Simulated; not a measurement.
# Co2Sb2S2, r2SCAN: a self-consistent calculation at fixed positions

Program: an electronic-structure code (development build), plane waves with its own PAW datasets. The cell matches entry 9004093 of the Crystallography Open Database, at 0.983 times its volume per atom.

## Input

Lengths are in Å, energies in eV and positions fractional. Keys for the starting density, mixing and convergence are left out.

```yaml
crystal:
  lattice:
    - [4.844482, 0.0, 0.0]
    - [0.0, 5.817753, 0.0]
    - [0.0, 0.0, 3.586885]
  atoms:
    - { symbol: Co, position: [0.2806, 0.0, 0.0] }
    - { symbol: Co, position: [0.7194, 0.5, 0.5] }
    - { symbol: Sb, position: [0.0412, 0.374, 0.0] }
    - { symbol: Sb, position: [0.9588, 0.874, 0.5] }
    - { symbol: S, position: [0.454, 0.6337, 0.0] }
    - { symbol: S, position: [0.546, 0.1337, 0.5] }
kpoints:
  mp_grid: { grid: [4, 3, 5], shift: [0.0, 0.5, 0.5] }
magnetization:
  spin_polarized: false
scf:
  occupations: { method: fermi_dirac }
  lower_state_search: "off"
hamiltonian:
  pseudopotentials: { kind: paw }
  xc: r2scan
basis:
  ecutwfc: 500
```

## Result

- Free energy: -25075.1527 eV per cell, -4179.1921 eV per atom (its zero depends on the PAW datasets)
- Energy extrapolated to zero smearing: -25075.1439 eV per cell
- Valence electrons: 76
- k-points at the start of the run: 18
- Spin: not polarised

Electrons near each atom are the smooth valence density's integral over a sphere (radii in Å: Co 1.39, Sb 1.40, S 1.32). The spheres may overlap, only waves up to 11 Å⁻¹ are summed, and the values aren't ionic charges.

| Atom | Electrons |
|---|---|
| Co 1 | 17.16 |
| Co 2 | 17.16 |
| Sb 3 | 13.27 |
| Sb 4 | 13.27 |
| S 5 | 5.49 |
| S 6 | 5.49 |

Long-wave Fourier components of the smooth valence density, as its integral over the cell times exp(-iG·r), in electrons:

| h k l | d, Å | Re | Im |
|---|---|---|---|
| 1 0 0 | 4.845 | 8.89 | 0.00 |
| 1 1 0 | 3.723 | -2.30 | -22.3 |
| 1 -1 0 | 3.723 | 2.30 | -22.3 |
| 0 1 1 | 3.053 | 9.37 | -8.84 |
| 0 1 -1 | 3.053 | 9.37 | -8.84 |
| 0 2 0 | 2.909 | 24.2 | 12.3 |
| 1 0 1 | 2.883 | 0.00 | -30.1 |
| 1 0 -1 | 2.883 | 0.00 | -30.1 |
| 1 1 1 | 2.583 | -12.4 | -13.4 |
| 1 1 -1 | 2.583 | -12.4 | -13.4 |
| 1 -1 1 | 2.583 | -12.4 | 13.4 |
| 1 -1 -1 | 2.583 | -12.4 | 13.4 |
| 1 2 0 | 2.494 | -4.04 | 17.8 |
| 1 -2 0 | 2.494 | -4.04 | -17.8 |

This state isn't known to be the ground state.
